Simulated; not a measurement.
# Ti2Pd, a composed functional: a self-consistent calculation at fixed positions

Program: an electronic-structure code (development build), plane waves with its own PAW datasets. The cell is a known structure type with other elements put in, at an estimated volume. It was generated, and needn't be a real material.

## Input

Lengths are in Å, energies in eV and positions fractional. Keys for the starting density, mixing and convergence are left out.

```yaml
crystal:
  lattice:
    - [0.0, 3.180889, 0.0]
    - [3.180889, 0.0, 0.0]
    - [1.590445, 1.590445, -5.23569]
  atoms:
    - { symbol: Ti, position: [0.3446, 0.3446, 0.3108] }
    - { symbol: Ti, position: [0.6554, 0.6554, 0.6892] }
    - { symbol: Pd, position: [0.0, 0.0, 0.0] }
kpoints:
  mp_grid: { grid: [4, 4, 2], shift: [0, 0, 0] }
magnetization:
  spin_polarized: false
scf:
  occupations: { method: fermi_dirac }
hamiltonian:
  pseudopotentials: { kind: paw }
  xc:
    exchange: pbe
    correlation: pbe
    exx: { coeff: 0.196, omega: 0.258 }
basis:
  ecutwfc: 420
```

## Result

The hybrid ran on the mesh above. Its free energy and density were then corrected to a 6×6×4 mesh, by adding the change that a PBE run showed between the two meshes.

- Free energy: -11974.1930 eV per cell, -3991.3977 eV per atom (its zero depends on the PAW datasets)
- Valence electrons: 42
- k-points at the start of the run: 14
- Spin: not polarised

Electrons near each atom are the smooth valence density's integral over a sphere (radii in Å: Ti 1.40, Pd 1.40). The spheres may overlap, only waves up to 11 Å⁻¹ are summed, and the values aren't ionic charges.

| Atom | Electrons |
|---|---|
| Ti 1 | 10.69 |
| Ti 2 | 10.69 |
| Pd 3 | 17.43 |

Long-wave Fourier components of the smooth valence density, as its integral over the cell times exp(-iG·r), in electrons:

| h k l | d, Å | Re | Im |
|---|---|---|---|
| 0 0 1 | 5.236 | 8.02 | 0.00 |
| 0 1 0 | 3.044 | 3.67 | 0.00 |
| 1 0 0 | 3.044 | 3.67 | 0.00 |
| 0 1 1 | 3.044 | 3.67 | 0.00 |
| 1 0 1 | 3.044 | 3.67 | 0.00 |
| 0 0 2 | 2.618 | 1.19 | 0.00 |
| 0 1 2 | 2.351 | 20.3 | 0.00 |
| 0 1 -1 | 2.351 | 20.3 | 0.00 |
| 1 0 2 | 2.351 | 20.3 | 0.00 |
| 1 0 -1 | 2.351 | 20.3 | 0.00 |
| 1 1 1 | 2.249 | 19.6 | 0.00 |
| 1 -1 0 | 2.249 | 19.6 | 0.00 |
| 1 1 0 | 2.067 | 4.06 | 0.00 |
| 1 1 2 | 2.067 | 4.06 | 0.00 |

This state isn't known to be the ground state.
